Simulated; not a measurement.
# UBr4O4K2, r2SCAN: a self-consistent calculation at fixed positions

Program: an electronic-structure code (development build), plane waves with its own PAW datasets. The cell matches entry 4326618 of the Crystallography Open Database, at 1.000 times its volume per atom. It carries a charge of -2 e.

## Input

Lengths are in Å, energies in eV and positions fractional. Keys for the starting density, mixing and convergence are left out.

```yaml
crystal:
  lattice:
    - [6.7525, 0.0, 0.0]
    - [-3.1495, 6.05452, 0.0]
    - [-1.24925, -1.24175, 7.36531]
  atoms:
    - { symbol: U, position: [0.0, 0.0, 0.0] }
    - { symbol: Br, position: [0.17568, 0.39902, 0.85341] }
    - { symbol: Br, position: [0.82432, 0.60098, 0.14659] }
    - { symbol: Br, position: [0.2206, 0.24392, 0.35314] }
    - { symbol: Br, position: [0.7794, 0.75608, 0.64686] }
    - { symbol: O, position: [0.2485, 0.9784, 0.985] }
    - { symbol: O, position: [0.7515, 0.0216, 0.015] }
    - { symbol: O, position: [0.7212, 0.2034, 0.4348] }
    - { symbol: O, position: [0.2788, 0.7966, 0.5652] }
    - { symbol: K, position: [0.42962, 0.7726, 0.25175] }
    - { symbol: K, position: [0.57038, 0.2274, 0.74825] }
kpoints:
  mp_grid: { grid: [3, 3, 3], shift: [0.5, 0.5, 0.0] }
magnetization:
  spin_polarized: false
scf:
  occupations: { method: fermi_dirac }
  lower_state_search: standard
hamiltonian:
  pseudopotentials: { kind: paw }
  xc: r2scan
total_charge: -2
basis:
  ecutwfc: 500
```

## Result

- Free energy: -30626.9356 eV per cell, -2784.2669 eV per atom (its zero depends on the PAW datasets)
- Energy extrapolated to zero smearing: -30626.7042 eV per cell
- Valence electrons: 86
- k-points at the start of the run: 14
- Spin: not polarised

Electrons near each atom are the smooth valence density's integral over a sphere (radii in Å: U 1.40, Br 1.40, O 0.95, K 1.40). The spheres may overlap, only waves up to 11 Å⁻¹ are summed, and the values aren't ionic charges.

| Atom | Electrons |
|---|---|
| U 1 | 12.19 |
| Br 2 | 6.17 |
| Br 3 | 6.17 |
| Br 4 | 6.14 |
| Br 5 | 6.14 |
| O 6 | 5.90 |
| O 7 | 5.90 |
| O 8 | 5.33 |
| O 9 | 5.33 |
| K 10 | 7.85 |
| K 11 | 7.85 |

Long-wave Fourier components of the smooth valence density, as the integral over the cell of the density times exp(-iG·r), in electrons:

| h k l | d, Å | Re | Im |
|---|---|---|---|
| 0 0 1 | 7.365 | 11.9 | 0.00 |
| 0 1 0 | 5.970 | 18.5 | 0.00 |
| 1 0 0 | 5.840 | 2.32 | 0.00 |
| 1 -1 0 | 5.793 | 2.28 | 0.00 |
| 1 0 -1 | 5.170 | 14.8 | 0.00 |
| 0 1 -1 | 5.068 | 6.17 | 0.00 |
| 1 -1 -1 | 4.691 | 6.91 | 0.00 |
| 1 -1 1 | 4.427 | 18.8 | 0.00 |
| 0 1 1 | 4.301 | 16.6 | 0.00 |
| 1 0 1 | 4.149 | 10.6 | 0.00 |
| 0 0 2 | 3.683 | 7.83 | 0.00 |
| 1 0 -2 | 3.485 | 6.54 | 0.00 |
| 1 1 0 | 3.431 | 6.56 | 0.00 |
| 1 1 -1 | 3.421 | 12.1 | 0.00 |

This state isn't known to be the ground state.
